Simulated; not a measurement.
# Os3Tb3Ga9, r2SCAN: a self-consistent calculation at fixed positions

Program: an electronic-structure code (development build), plane waves with its own PAW datasets. The cell is strained, with displaced atoms. It was generated, and needn't be a real material.

## Input

Lengths are in Å, energies in eV and positions fractional. Keys for the starting density, mixing and convergence are left out.

```yaml
crystal:
  lattice:
    - [6.329621, 0.015413, -0.032014]
    - [0.015413, 6.218303, -0.026542]
    - [-0.032014, -0.026542, 6.489038]
  atoms:
    - { symbol: Os, position: [0.0209, 0.5184, 0.486199] }
    - { symbol: Os, position: [0.470565, 0.992875, 0.534974] }
    - { symbol: Os, position: [0.510276, 0.515036, 0.99898] }
    - { symbol: Tb, position: [0.509374, 0.015696, 0.992535] }
    - { symbol: Tb, position: [0.045208, 0.49848, 0.018876] }
    - { symbol: Tb, position: [0.030366, 0.028379, 0.501485] }
    - { symbol: Ga, position: [0.96797, 0.003085, 0.999243] }
    - { symbol: Ga, position: [0.294294, 0.307191, 0.289174] }
    - { symbol: Ga, position: [0.704822, 0.318485, 0.297658] }
    - { symbol: Ga, position: [0.692922, 0.674475, 0.29407] }
    - { symbol: Ga, position: [0.322359, 0.727394, 0.318785] }
    - { symbol: Ga, position: [0.274981, 0.692439, 0.674591] }
    - { symbol: Ga, position: [0.741418, 0.710664, 0.695544] }
    - { symbol: Ga, position: [0.72743, 0.308493, 0.730799] }
    - { symbol: Ga, position: [0.309512, 0.333864, 0.711437] }
kpoints:
  mp_grid: { grid: [3, 3, 3], shift: [0.5, 0.5, 0.0] }
magnetization:
  spin_polarized: false
scf:
  occupations: { method: fermi_dirac }
  lower_state_search: standard
hamiltonian:
  pseudopotentials: { kind: paw }
  xc: r2scan
basis:
  ecutwfc: 500
```

## Result

- Free energy: -98163.2413 eV per cell, -6544.2161 eV per atom (its zero depends on the PAW datasets)
- Energy extrapolated to zero smearing: -98163.0641 eV per cell
- Valence electrons: 222
- k-points at the start of the run: 14
- Spin: not polarised

Electrons near each atom are the smooth valence density's integral over a sphere (radii in Å: Os 1.40, Tb 1.40, Ga 1.40). The spheres may overlap, only waves up to 11 Å⁻¹ are summed, and the values aren't ionic charges.

| Atom | Electrons |
|---|---|
| Os 1 | 15.24 |
| Os 2 | 15.07 |
| Os 3 | 15.09 |
| Tb 4 | 16.89 |
| Tb 5 | 16.99 |
| Tb 6 | 16.95 |
| Ga 7 | 11.88 |
| Ga 8 | 12.46 |
| Ga 9 | 12.43 |
| Ga 10 | 12.62 |
| Ga 11 | 12.73 |
| Ga 12 | 12.88 |
| Ga 13 | 12.32 |
| Ga 14 | 12.34 |
| Ga 15 | 12.62 |

Long-wave Fourier components of the smooth valence density, as its integral over the cell times exp(-iG·r), in electrons:

| h k l | d, Å | Re | Im |
|---|---|---|---|
| 0 0 1 | 6.489 | -13.5 | 0.95 |
| 1 0 0 | 6.329 | -10.9 | -6.79 |
| 0 1 0 | 6.218 | -19.1 | 0.25 |
| 1 0 -1 | 4.553 | -9.74 | 9.32 |
| 1 0 1 | 4.508 | -11.5 | 9.89 |
| 0 1 -1 | 4.508 | -7.34 | -11.9 |
| 0 1 1 | 4.471 | -7.19 | -1.01 |
| 1 1 0 | 4.447 | -7.13 | -0.23 |
| 1 -1 0 | 4.425 | -8.95 | 3.01 |
| 1 1 -1 | 3.690 | 8.25 | 11.9 |
| 1 -1 -1 | 3.658 | 2.88 | 7.97 |
| 1 -1 1 | 3.654 | 3.07 | 3.28 |
| 1 1 1 | 3.646 | -9.45 | 10.4 |
| 0 0 2 | 3.244 | 13.5 | -2.64 |

This state isn't known to be the ground state.
